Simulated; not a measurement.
# BrI2NLi6, a composed functional: a self-consistent calculation at fixed positions

Program: an electronic-structure code (development build), plane waves with its own PAW datasets. The cell matches entry 4004106 of the Crystallography Open Database, at 1.045 times its volume per atom.

## Input

Lengths are in Å, energies in eV and positions fractional. Keys for the starting density, mixing and convergence are left out.

```yaml
crystal:
  lattice:
    - [0.0, 4.69884, 4.69884]
    - [4.69884, 0.0, 4.69884]
    - [4.69884, 4.69884, 0.0]
  atoms:
    - { symbol: Br, position: [0.0, 0.0, 0.0] }
    - { symbol: I, position: [0.75, 0.75, 0.75] }
    - { symbol: I, position: [0.25, 0.25, 0.25] }
    - { symbol: "N", position: [0.5, 0.5, 0.5] }
    - { symbol: Li, position: [0.6834, 0.3166, 0.6834] }
    - { symbol: Li, position: [0.6834, 0.3166, 0.3166] }
    - { symbol: Li, position: [0.3166, 0.6834, 0.3166] }
    - { symbol: Li, position: [0.3166, 0.6834, 0.6834] }
    - { symbol: Li, position: [0.6834, 0.6834, 0.3166] }
    - { symbol: Li, position: [0.3166, 0.3166, 0.6834] }
kpoints:
  mp_grid: { grid: [4, 4, 4], shift: [0.0, 0.0, 0.0] }
magnetization:
  spin_polarized: false
scf:
  occupations: { method: fermi_dirac }
  lower_state_search: "off"
hamiltonian:
  pseudopotentials: { kind: paw }
  xc: { exchange: r2scan, correlation: pbe }
basis:
  ecutwfc: 500
```

## Result

- Free energy: -19473.2790 eV per cell, -1947.3279 eV per atom (its zero depends on the PAW datasets)
- Energy extrapolated to zero smearing: -19473.2790 eV per cell
- Valence electrons: 64
- k-points at the start of the run: 8
- Spin: not polarised

Electrons near each atom are the smooth valence density's integral over a sphere (radii in Å: Br 1.40, I 1.40, N 1.02, Li 1.40). The spheres may overlap, only waves up to 11 Å⁻¹ are summed, and the values aren't ionic charges.

| Atom | Electrons |
|---|---|
| Br 1 | 6.13 |
| I 2 | 15.10 |
| I 3 | 15.10 |
| N 4 | 5.18 |
| Li 5 | 3.38 |
| Li 6 | 3.38 |
| Li 7 | 3.38 |
| Li 8 | 3.38 |
| Li 9 | 3.38 |
| Li 10 | 3.38 |

Long-wave Fourier components of the smooth valence density, as its integral over the cell times exp(-iG·r), in electrons:

| h k l | d, Å | Re | Im |
|---|---|---|---|
| 0 0 1 | 5.426 | -5.31 | 0.00 |
| 0 1 0 | 5.426 | -5.31 | 0.00 |
| 1 0 0 | 5.426 | -5.31 | 0.00 |
| 1 1 1 | 5.426 | -5.31 | 0.00 |
| 0 1 1 | 4.699 | -11.2 | 0.00 |
| 1 0 1 | 4.699 | -11.2 | 0.00 |
| 1 1 0 | 4.699 | -11.2 | 0.00 |
| 1 2 1 | 3.323 | 28.4 | 0.00 |
| 2 1 1 | 3.323 | 28.4 | 0.00 |
| 0 1 -1 | 3.323 | 28.4 | 0.00 |
| 1 0 -1 | 3.323 | 28.4 | 0.00 |
| 1 1 2 | 3.323 | 28.4 | 0.00 |
| 1 -1 0 | 3.323 | 28.4 | 0.00 |
| 0 1 2 | 2.833 | -0.55 | 0.00 |

This state isn't known to be the ground state.
